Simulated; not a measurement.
# TbGa6Mn6, LDA: a self-consistent calculation at fixed positions

Program: an electronic-structure code (development build), plane waves with its own PAW datasets. The cell is a known structure type with other elements put in, at an estimated volume. It was generated, and needn't be a real material.

## Input

Lengths are in Å, energies in eV and positions fractional. Keys for the starting density, mixing and convergence are left out.

```yaml
crystal:
  lattice:
    - [2.551493, 4.419315, 0.0]
    - [-2.551493, 4.419315, 0.0]
    - [0.0, 0.0, 8.326264]
  atoms:
    - { symbol: Tb, position: [0.0, 0.0, 0.0] }
    - { symbol: Ga, position: [0.3333, 0.3334, 0.5] }
    - { symbol: Ga, position: [0.6666, 0.6667, 0.5] }
    - { symbol: Ga, position: [0.3333, 0.3334, 0.0] }
    - { symbol: Ga, position: [0.6666, 0.6667, 0.0] }
    - { symbol: Ga, position: [0.0, 0.0, 0.6624] }
    - { symbol: Ga, position: [0.0, 0.0, 0.3376] }
    - { symbol: Mn, position: [0.5, 0.5, 0.7525] }
    - { symbol: Mn, position: [0.5, 0.0, 0.7525] }
    - { symbol: Mn, position: [0.0, 0.5, 0.7525] }
    - { symbol: Mn, position: [0.0, 0.5, 0.2475] }
    - { symbol: Mn, position: [0.5, 0.0, 0.2475] }
    - { symbol: Mn, position: [0.5, 0.5, 0.2475] }
kpoints:
  mp_grid: { grid: [4, 4, 2], shift: [0.0, 0.0, 0.0] }
magnetization:
  spin_polarized: false
scf:
  occupations: { method: gaussian, width: 0.0249 }
  lower_state_search: "off"
hamiltonian:
  pseudopotentials: { kind: paw }
  xc: lda
basis:
  ecutwfc: 420
```

## Result

- Free energy: -55019.5136 eV per cell, -4232.2703 eV per atom (its zero depends on the PAW datasets)
- Energy extrapolated to zero smearing: -55019.5006 eV per cell
- Valence electrons: 187
- k-points at the start of the run: 14
- Spin: not polarised

Electrons near each atom are the smooth valence density's integral over a sphere (radii in Å: Tb 1.40, Ga 1.40, Mn 1.40). The spheres may overlap, only waves up to 11 Å⁻¹ are summed, and the values aren't ionic charges.

| Atom | Electrons |
|---|---|
| Tb 1 | 17.03 |
| Ga 2 | 12.26 |
| Ga 3 | 12.26 |
| Ga 4 | 12.45 |
| Ga 5 | 12.45 |
| Ga 6 | 12.21 |
| Ga 7 | 12.21 |
| Mn 8 | 14.84 |
| Mn 9 | 14.83 |
| Mn 10 | 14.83 |
| Mn 11 | 14.83 |
| Mn 12 | 14.83 |
| Mn 13 | 14.84 |

Long-wave Fourier components of the smooth valence density, as its integral over the cell times exp(-iG·r), in electrons:

| h k l | d, Å | Re | Im |
|---|---|---|---|
| 0 0 1 | 8.326 | 6.11 | 0.00 |
| 0 1 0 | 4.419 | -10.3 | 0.01 |
| 1 0 0 | 4.419 | -10.3 | -0.01 |
| 1 1 0 | 4.419 | -10.3 | 0.00 |
| 0 0 2 | 4.163 | -26.6 | 0.00 |
| 0 1 1 | 3.904 | 2.70 | 0.00 |
| 0 1 -1 | 3.904 | 2.70 | 0.00 |
| 1 0 1 | 3.904 | 2.70 | 0.00 |
| 1 0 -1 | 3.904 | 2.70 | 0.00 |
| 1 1 1 | 3.904 | 2.70 | 0.00 |
| 1 1 -1 | 3.904 | 2.70 | 0.00 |
| 0 1 2 | 3.030 | 6.07 | 0.01 |
| 0 1 -2 | 3.030 | 6.07 | 0.01 |
| 1 0 2 | 3.030 | 6.07 | -0.01 |

This state isn't known to be the ground state.
